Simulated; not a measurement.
# Sm2S4Rb2, r2SCAN +U with spin-orbit coupling: a self-consistent calculation at fixed positions

Program: an electronic-structure code (development build), plane waves with its own PAW datasets. The cell is a known structure type with other elements put in, at an estimated volume. It was generated, and needn't be a real material.

## Input

Lengths are in Å, energies in eV and positions fractional. Keys for the starting density, mixing and convergence are left out.

```yaml
crystal:
  lattice:
    - [0.0, 7.067596, 0.0]
    - [4.080482, 0.0, 0.0]
    - [0.0, -2.355865, 7.666813]
  atoms:
    - { symbol: Sm, position: [0.0, 0.5, 0.5], spin: 5, spin_axis: [0.30087, 0.80837, 0.50597] }
    - { symbol: Sm, position: [0.5, 0.0, 0.5], spin: 5, spin_axis: [0.30087, 0.80837, 0.50597] }
    - { symbol: S, position: [0.2312, 0.0, 0.6936] }
    - { symbol: S, position: [0.7312, 0.5, 0.6936] }
    - { symbol: S, position: [0.2688, 0.5, 0.3064] }
    - { symbol: S, position: [0.7688, 0.0, 0.3064] }
    - { symbol: Rb, position: [0.0, 0.0, 0.0] }
    - { symbol: Rb, position: [0.5, 0.5, 0.0] }
kpoints:
  mp_grid: { grid: [3, 5, 3], shift: [0.0, 0.0, 0.5] }
magnetization:
  noncollinear: true
  spin_orbit: true
scf:
  occupations: { method: fermi_dirac, width: 0.0587 }
hamiltonian:
  pseudopotentials: { kind: paw_fr }
  xc: r2scan
  hubbard:
    projectors: all-electron-ortho-atomic
    sites: [{ species: Sm, l: f, u_eff: 2.18 }]
basis:
  ecutwfc: 500
```

## Result

- Free energy: -26667.0369 eV per cell, -3333.3796 eV per atom (its zero depends on the PAW datasets)
- Energy extrapolated to zero smearing: -26667.0369 eV per cell
- Valence electrons: 74
- k-points at the start of the run: 45 (the crystal's symmetry wasn't imposed)
- Spin: spinor wavefunctions
- Total spin moment of the cell: about (3.0, 8.1, 5.0) μB

Electrons near each atom are the smooth valence density's integral over a sphere (radii in Å: Sm 1.40, S 1.32, Rb 1.40). The spheres may overlap, only waves up to 11 Å⁻¹ are summed, and the values aren't ionic charges. The spin moments are the program's own, under a smooth weight round each atom that overlaps its neighbours', so an atom can show some of a neighbour's spin and they needn't add up to the total.

| Atom | Electrons | Spin moment (x, y, z), μB |
|---|---|---|
| Sm 1 | 13.58 | 1.46, 3.91, 2.45 |
| Sm 2 | 13.59 | 1.46, 3.92, 2.45 |
| S 3 | 5.42 | -0.01, -0.04, -0.02 |
| S 4 | 5.42 | -0.02, -0.04, -0.03 |
| S 5 | 5.42 | -0.02, -0.04, -0.03 |
| S 6 | 5.42 | -0.01, -0.04, -0.02 |
| Rb 7 | 7.48 | 0.00, 0.00, 0.00 |
| Rb 8 | 7.48 | 0.00, 0.00, 0.00 |

Eigenvalues of the Hubbard occupation matrices (spin and orbital together):

- Sm 1 4f: 0.00 0.00 0.00 0.01 0.01 0.01 0.02 0.06 0.09 1.00 1.00 1.00 1.00 1.00
- Sm 2 4f: 0.00 0.00 0.00 0.01 0.01 0.01 0.02 0.06 0.09 1.00 1.00 1.00 1.00 1.00

Long-wave Fourier components of the smooth valence density, as its integral over the cell times exp(-iG·r), in electrons:

| h k l | d, Å | Re | Im |
|---|---|---|---|
| 0 0 1 | 7.667 | -20.4 | 0.00 |
| 0 0 2 | 3.833 | 20.1 | 0.00 |
| 1 1 0 | 3.493 | -7.95 | 0.00 |
| 1 -1 0 | 3.493 | -7.95 | 0.00 |
| 2 0 -1 | 3.493 | -7.95 | 0.00 |
| 1 1 -1 | 3.378 | 16.0 | 0.00 |
| 1 -1 -1 | 3.378 | 16.0 | 0.00 |
| 2 0 0 | 3.378 | 16.0 | 0.00 |
| 1 1 1 | 3.011 | 35.4 | 0.00 |
| 1 -1 1 | 3.011 | 35.4 | 0.00 |
| 2 0 -2 | 3.011 | 35.4 | 0.00 |
| 1 1 -2 | 2.802 | -3.20 | 0.00 |
| 1 -1 -2 | 2.802 | -3.20 | 0.00 |
| 2 0 1 | 2.802 | -3.19 | 0.00 |

This state isn't known to be the ground state. An open f shell has many self-consistent states, and a run often ends in a higher one.
